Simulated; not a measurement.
# Se2SrRu2, r2SCAN: a self-consistent calculation at fixed positions

Program: an electronic-structure code (development build), plane waves with its own PAW datasets. The cell is a known structure type with other elements put in, then strained and with its atoms displaced. It was generated, and needn't be a real material.

## Input

Lengths are in Å, energies in eV and positions fractional. Keys for the starting density, mixing and convergence are left out.

```yaml
crystal:
  lattice:
    - [0.019996, 4.320623, 0.009372]
    - [4.200911, 0.019996, -0.019223]
    - [2.136991, 2.157371, -5.902051]
  atoms:
    - { symbol: Se, position: [0.399022, 0.335763, 0.245973] }
    - { symbol: Se, position: [0.669982, 0.66211, 0.746961] }
    - { symbol: Sr, position: [0.021285, 0.02809, 0.003214] }
    - { symbol: Ru, position: [0.692683, 0.19437, 0.501739] }
    - { symbol: Ru, position: [0.271537, 0.798461, 0.504829] }
kpoints:
  mp_grid: { grid: [5, 5, 3], shift: [0.5, 0.0, 0.0] }
magnetization:
  spin_polarized: false
scf:
  occupations: { method: fermi_dirac }
  lower_state_search: "off"
hamiltonian:
  pseudopotentials: { kind: paw }
  xc: r2scan
basis:
  ecutwfc: 500
```

## Result

- Free energy: -26294.2291 eV per cell, -5258.8458 eV per atom (its zero depends on the PAW datasets)
- Energy extrapolated to zero smearing: -26294.1569 eV per cell
- Valence electrons: 74
- k-points at the start of the run: 38
- Spin: not polarised

Electrons near each atom are the smooth valence density's integral over a sphere (radii in Å: Se 1.40, Sr 1.40, Ru 1.40). The spheres may overlap, only waves up to 11 Å⁻¹ are summed, and the values aren't ionic charges.

| Atom | Electrons |
|---|---|
| Se 1 | 15.40 |
| Se 2 | 15.34 |
| Sr 3 | 7.99 |
| Ru 4 | 15.31 |
| Ru 5 | 15.27 |

Long-wave Fourier components of the smooth valence density, as its integral over the cell times exp(-iG·r), in electrons:

| h k l | d, Å | Re | Im |
|---|---|---|---|
| 0 0 1 | 5.897 | -20.0 | 0.41 |
| 1 0 0 | 4.063 | -16.2 | 2.10 |
| 1 0 1 | 4.051 | -6.63 | 3.32 |
| 0 1 1 | 3.969 | -23.6 | -1.83 |
| 0 1 0 | 3.946 | 0.57 | -1.00 |
| 1 1 1 | 3.026 | 8.75 | -7.32 |
| 1 -1 0 | 2.998 | 6.26 | -6.32 |
| 0 0 2 | 2.948 | 1.83 | -1.92 |
| 1 0 -1 | 2.914 | 24.3 | -3.65 |
| 1 0 2 | 2.901 | 13.0 | -3.46 |
| 0 1 2 | 2.884 | 21.4 | -0.50 |
| 0 1 -1 | 2.857 | 16.3 | -1.21 |
| 1 1 2 | 2.696 | 24.2 | -1.01 |
| 1 1 0 | 2.688 | 12.3 | 2.03 |

This state isn't known to be the ground state.
